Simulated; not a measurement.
# B2Se2Hf2, r2SCAN: a self-consistent calculation at fixed positions

Program: an electronic-structure code (development build), plane waves with its own PAW datasets. The cell is a known structure type with other elements put in, at an estimated volume. It was generated, and needn't be a real material.

## Input

Lengths are in Å, energies in eV and positions fractional. Keys for the starting density, mixing and convergence are left out.

```yaml
crystal:
  lattice:
    - [3.444332, 0.0, 0.0]
    - [0.0, 3.444332, 0.0]
    - [0.0, 0.0, 7.828028]
  atoms:
    - { symbol: B, position: [0.0, 0.0, 0.0] }
    - { symbol: B, position: [0.5, 0.5, 0.0] }
    - { symbol: Se, position: [0.0, 0.5, 0.615] }
    - { symbol: Se, position: [0.5, 0.0, 0.385] }
    - { symbol: Hf, position: [0.0, 0.5, 0.269] }
    - { symbol: Hf, position: [0.5, 0.0, 0.731] }
kpoints:
  mp_grid: { grid: [5, 5, 3], shift: [0.0, 0.0, 0.0] }
magnetization:
  spin_polarized: false
scf:
  occupations: { method: fermi_dirac, width: 0.1344 }
  lower_state_search: "off"
hamiltonian:
  pseudopotentials: { kind: paw }
  xc: r2scan
basis:
  ecutwfc: 500
```

## Result

- Free energy: -42737.1363 eV per cell, -7122.8560 eV per atom (its zero depends on the PAW datasets)
- Energy extrapolated to zero smearing: -42737.0851 eV per cell
- Valence electrons: 90
- k-points at the start of the run: 12
- Spin: not polarised

Electrons near each atom are the smooth valence density's integral over a sphere (radii in Å: B 1.15, Se 1.40, Hf 1.40). The spheres may overlap, only waves up to 11 Å⁻¹ are summed, and the values aren't ionic charges.

| Atom | Electrons |
|---|---|
| B 1 | 2.34 |
| B 2 | 2.34 |
| Se 3 | 15.57 |
| Se 4 | 15.57 |
| Hf 5 | 24.17 |
| Hf 6 | 24.17 |

Long-wave Fourier components of the smooth valence density, as its integral over the cell times exp(-iG·r), in electrons:

| h k l | d, Å | Re | Im |
|---|---|---|---|
| 0 0 1 | 7.828 | -22.8 | 0.00 |
| 0 0 2 | 3.914 | -32.3 | 0.00 |
| 0 1 1 | 3.153 | 0.00 | 20.7 |
| 0 1 -1 | 3.153 | 0.00 | -20.7 |
| 1 0 1 | 3.153 | 0.00 | -20.7 |
| 1 0 -1 | 3.153 | 0.00 | 20.7 |
| 0 0 3 | 2.609 | 23.9 | 0.00 |
| 0 1 2 | 2.586 | 0.00 | 12.1 |
| 0 1 -2 | 2.586 | 0.00 | -12.1 |
| 1 0 2 | 2.586 | 0.00 | -12.1 |
| 1 0 -2 | 2.586 | 0.00 | 12.1 |
| 1 1 0 | 2.436 | -46.7 | 0.00 |
| 1 -1 0 | 2.436 | -46.7 | 0.00 |
| 1 1 1 | 2.326 | 18.4 | 0.00 |

This state isn't known to be the ground state.
